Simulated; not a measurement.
# FeNi, PBEsol: a self-consistent calculation at fixed positions

Program: an electronic-structure code (development build), plane waves with its own PAW datasets. The cell is a known structure type with other elements put in, at an estimated volume. It was generated, and needn't be a real material.

## Input

Lengths are in Å, energies in eV and positions fractional. Keys for the starting density, mixing and convergence are left out.

```yaml
crystal:
  lattice:
    - [2.55609214, 0.0, 0.0]
    - [0.0, 2.55609214, 0.0]
    - [0.0, 0.0, 3.61486018]
  atoms:
    - { symbol: Fe, position: [0.0, 0.0, 0.0], spin: 3.02, spin_axis: [0.0, 0.0, 1.0] }
    - { symbol: Ni, position: [0.5, 0.5, 0.5], spin: 1.51, spin_axis: [0.86603, 0.0, -0.5] }
kpoints:
  mp_grid: { grid: [7, 7, 5], shift: [0.0, 0.0, 0.5] }
magnetization:
  noncollinear: true
  spin_orbit: false
scf:
  occupations: { method: fermi_dirac }
hamiltonian:
  pseudopotentials: { kind: paw }
  xc: pbesol
basis:
  ecutwfc: 420
```

## Result

The moments were held by a constraint that the input above leaves out: spin_locking {"lock_directions": true}.

- Free energy: -10253.6710 eV per cell, -5126.8355 eV per atom (its zero depends on the PAW datasets)
- Energy extrapolated to zero smearing: -10253.6256 eV per cell
- Valence electrons: 34
- k-points at the start of the run: 30
- Spin: spinor wavefunctions
- Total spin moment of the cell: about (0.0, 0.0, 2.7) μB

Electrons near each atom are the smooth valence density's integral over a sphere (radii in Å: Fe 1.40, Ni 1.38). The spheres may overlap, only waves up to 11 Å⁻¹ are summed, and the values aren't ionic charges. The spin moments are the program's own, under a smooth weight round each atom that overlaps its neighbours', so an atom can show some of a neighbour's spin and they needn't add up to the total.

| Atom | Electrons | Spin moment (x, y, z), μB |
|---|---|---|
| Fe 1 | 15.85 | 0.00, 0.00, 2.56 |
| Ni 2 | 17.90 | 0.00, 0.00, 0.04 |

Long-wave Fourier components of the smooth valence density, as its integral over the cell times exp(-iG·r), in electrons:

| h k l | d, Å | Re | Im |
|---|---|---|---|
| 0 0 1 | 3.615 | -2.18 | 0.00 |
| 0 1 0 | 2.556 | -2.20 | 0.00 |
| 1 0 0 | 2.556 | -2.20 | 0.00 |
| 0 1 1 | 2.087 | 19.5 | 0.00 |
| 0 1 -1 | 2.087 | 19.5 | 0.00 |
| 1 0 1 | 2.087 | 19.5 | 0.00 |
| 1 0 -1 | 2.087 | 19.5 | 0.00 |
| 0 0 2 | 1.807 | 17.1 | 0.00 |
| 1 1 0 | 1.807 | 17.0 | 0.00 |
| 1 -1 0 | 1.807 | 17.0 | 0.00 |
| 1 1 1 | 1.617 | -1.94 | 0.00 |
| 1 1 -1 | 1.617 | -1.94 | 0.00 |
| 1 -1 1 | 1.617 | -1.94 | 0.00 |
| 1 -1 -1 | 1.617 | -1.94 | 0.00 |
